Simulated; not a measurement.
# SrF6Cr, a composed functional: a self-consistent calculation at fixed positions

Program: an electronic-structure code (development build), plane waves with its own PAW datasets. The cell matches entry 1525279 of the Crystallography Open Database, at 0.986 times its volume per atom.

## Input

Lengths are in Å, energies in eV and positions fractional. Keys for the starting density, mixing and convergence are left out.

```yaml
crystal:
  lattice:
    - [3.537607, 2.042437, 2.276798]
    - [-3.537607, 2.042437, 2.276798]
    - [0.0, -4.084874, 2.276798]
  atoms:
    - { symbol: Sr, position: [0.5, 0.5, 0.5] }
    - { symbol: F, position: [0.263, 0.888, 0.263] }
    - { symbol: F, position: [0.263, 0.263, 0.888] }
    - { symbol: F, position: [0.888, 0.263, 0.263] }
    - { symbol: F, position: [0.737, 0.112, 0.737] }
    - { symbol: F, position: [0.112, 0.737, 0.737] }
    - { symbol: F, position: [0.737, 0.737, 0.112] }
    - { symbol: Cr, position: [0.0, 0.0, 0.0] }
kpoints:
  mp_grid: { grid: [4, 4, 4], shift: [0.0, 0.0, 0.0] }
magnetization:
  spin_polarized: false
scf:
  occupations: { method: fermi_dirac }
  lower_state_search: "off"
hamiltonian:
  pseudopotentials: { kind: paw }
  xc: { exchange: { slater: 0.86, pbe: 0.14 }, correlation: pbe }
basis:
  ecutwfc: 420
```

## Result

- Free energy: -11463.5261 eV per cell, -1432.9408 eV per atom (its zero depends on the PAW datasets)
- Energy extrapolated to zero smearing: -11463.3573 eV per cell
- Valence electrons: 66
- k-points at the start of the run: 13
- Spin: not polarised

Electrons near each atom are the smooth valence density's integral over a sphere (radii in Å: Sr 1.40, F 0.96, Cr 1.40). The spheres may overlap, only waves up to 11 Å⁻¹ are summed, and the values aren't ionic charges.

| Atom | Electrons |
|---|---|
| Sr 1 | 7.94 |
| F 2 | 6.69 |
| F 3 | 6.69 |
| F 4 | 6.69 |
| F 5 | 6.69 |
| F 6 | 6.69 |
| F 7 | 6.69 |
| Cr 8 | 15.83 |

Long-wave Fourier components of the smooth valence density, as its integral over the cell times exp(-iG·r), in electrons:

| h k l | d, Å | Re | Im |
|---|---|---|---|
| 0 0 1 | 4.561 | 12.1 | 0.00 |
| 0 1 0 | 4.561 | 12.1 | 0.00 |
| 1 0 0 | 4.561 | 12.1 | 0.00 |
| 1 -1 0 | 3.538 | 10.6 | 0.00 |
| 1 0 -1 | 3.538 | 10.6 | 0.00 |
| 0 1 -1 | 3.538 | 10.6 | 0.00 |
| 0 1 1 | 2.983 | 15.6 | 0.00 |
| 1 0 1 | 2.983 | 15.6 | 0.00 |
| 1 1 0 | 2.983 | 15.6 | 0.00 |
| 1 1 -1 | 2.795 | 13.6 | 0.00 |
| 1 -1 1 | 2.795 | 13.6 | 0.00 |
| 1 -1 -1 | 2.795 | 13.6 | 0.00 |
| 0 0 2 | 2.280 | -5.72 | 0.00 |
| 0 2 0 | 2.280 | -5.72 | 0.00 |

This state isn't known to be the ground state.
